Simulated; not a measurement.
# P2O2N4W8, r2SCAN: a self-consistent calculation at fixed positions

Program: an electronic-structure code (development build), plane waves with its own PAW datasets. The cell is disordered. It was generated, and needn't be a real material.

## Input

Lengths are in Å, energies in eV and positions fractional. Keys for the starting density, mixing and convergence are left out.

```yaml
crystal:
  lattice:
    - [5.994621, 0.713219, -1.044523]
    - [-0.499604, 6.001383, 0.43927]
    - [-0.072225, 0.529014, 7.421092]
  atoms:
    - { symbol: P, position: [0.774132, 0.349204, 0.596572] }
    - { symbol: P, position: [0.141502, 0.09149, 0.015109] }
    - { symbol: O, position: [0.495195, 0.989841, 0.148277] }
    - { symbol: O, position: [0.398202, 0.959702, 0.911533] }
    - { symbol: "N", position: [0.918674, 0.633604, 0.686001] }
    - { symbol: "N", position: [0.960528, 0.37098, 0.856071] }
    - { symbol: "N", position: [0.745886, 0.142582, 0.912594] }
    - { symbol: "N", position: [0.523845, 0.097268, 0.367883] }
    - { symbol: W, position: [0.856922, 0.253735, 0.215678] }
    - { symbol: W, position: [0.617764, 0.905467, 0.681671] }
    - { symbol: W, position: [0.142773, 0.111557, 0.588282] }
    - { symbol: W, position: [0.951128, 0.699091, 0.01118] }
    - { symbol: W, position: [0.37742, 0.419544, 0.142242] }
    - { symbol: W, position: [0.75521, 0.722176, 0.353173] }
    - { symbol: W, position: [0.265337, 0.787728, 0.347504] }
    - { symbol: W, position: [0.312138, 0.527938, 0.729756] }
kpoints:
  mp_grid: { grid: [3, 3, 3], shift: [0.5, 0.0, 0.0] }
magnetization:
  spin_polarized: false
scf:
  occupations: { method: cold, width: 0.0116 }
  lower_state_search: "off"
hamiltonian:
  pseudopotentials: { kind: paw }
  xc: r2scan
basis:
  ecutwfc: 500
```

## Result

- Free energy: -87338.1183 eV per cell, -5458.6324 eV per atom (its zero depends on the PAW datasets)
- Energy extrapolated to zero smearing: -87338.1184 eV per cell
- Valence electrons: 154
- k-points at the start of the run: 14
- Spin: not polarised

Electrons near each atom are the smooth valence density's integral over a sphere (radii in Å: P 1.39, O 0.95, N 1.02, W 1.40). The spheres may overlap, only waves up to 11 Å⁻¹ are summed, and the values aren't ionic charges.

| Atom | Electrons |
|---|---|
| P 1 | 4.49 |
| P 2 | 4.65 |
| O 3 | 5.49 |
| O 4 | 5.49 |
| N 5 | 4.64 |
| N 6 | 4.64 |
| N 7 | 4.44 |
| N 8 | 4.57 |
| W 9 | 11.91 |
| W 10 | 11.96 |
| W 11 | 11.94 |
| W 12 | 12.00 |
| W 13 | 11.95 |
| W 14 | 11.96 |
| W 15 | 11.99 |
| W 16 | 11.88 |

Long-wave Fourier components of the smooth valence density, as its integral over the cell times exp(-iG·r), in electrons:

| h k l | d, Å | Re | Im |
|---|---|---|---|
| 0 0 1 | 7.247 | 1.73 | -5.23 |
| 1 0 0 | 6.029 | 0.17 | -1.73 |
| 0 1 0 | 5.968 | 5.78 | 8.22 |
| 1 0 -1 | 5.098 | -0.98 | -2.86 |
| 0 1 1 | 4.989 | -7.93 | -6.86 |
| 1 1 0 | 4.348 | -12.0 | 0.08 |
| 0 1 -1 | 4.301 | -6.95 | -6.74 |
| 1 0 1 | 4.279 | 8.01 | 3.83 |
| 1 -1 0 | 4.143 | -9.90 | 7.31 |
| 1 -1 -1 | 4.007 | 3.41 | -6.31 |
| 1 1 -1 | 3.758 | 0.78 | 23.1 |
| 1 1 1 | 3.699 | -1.77 | 3.62 |
| 0 0 2 | 3.624 | -14.6 | -8.39 |
| 1 0 -2 | 3.380 | 17.5 | -3.44 |

This state isn't known to be the ground state.
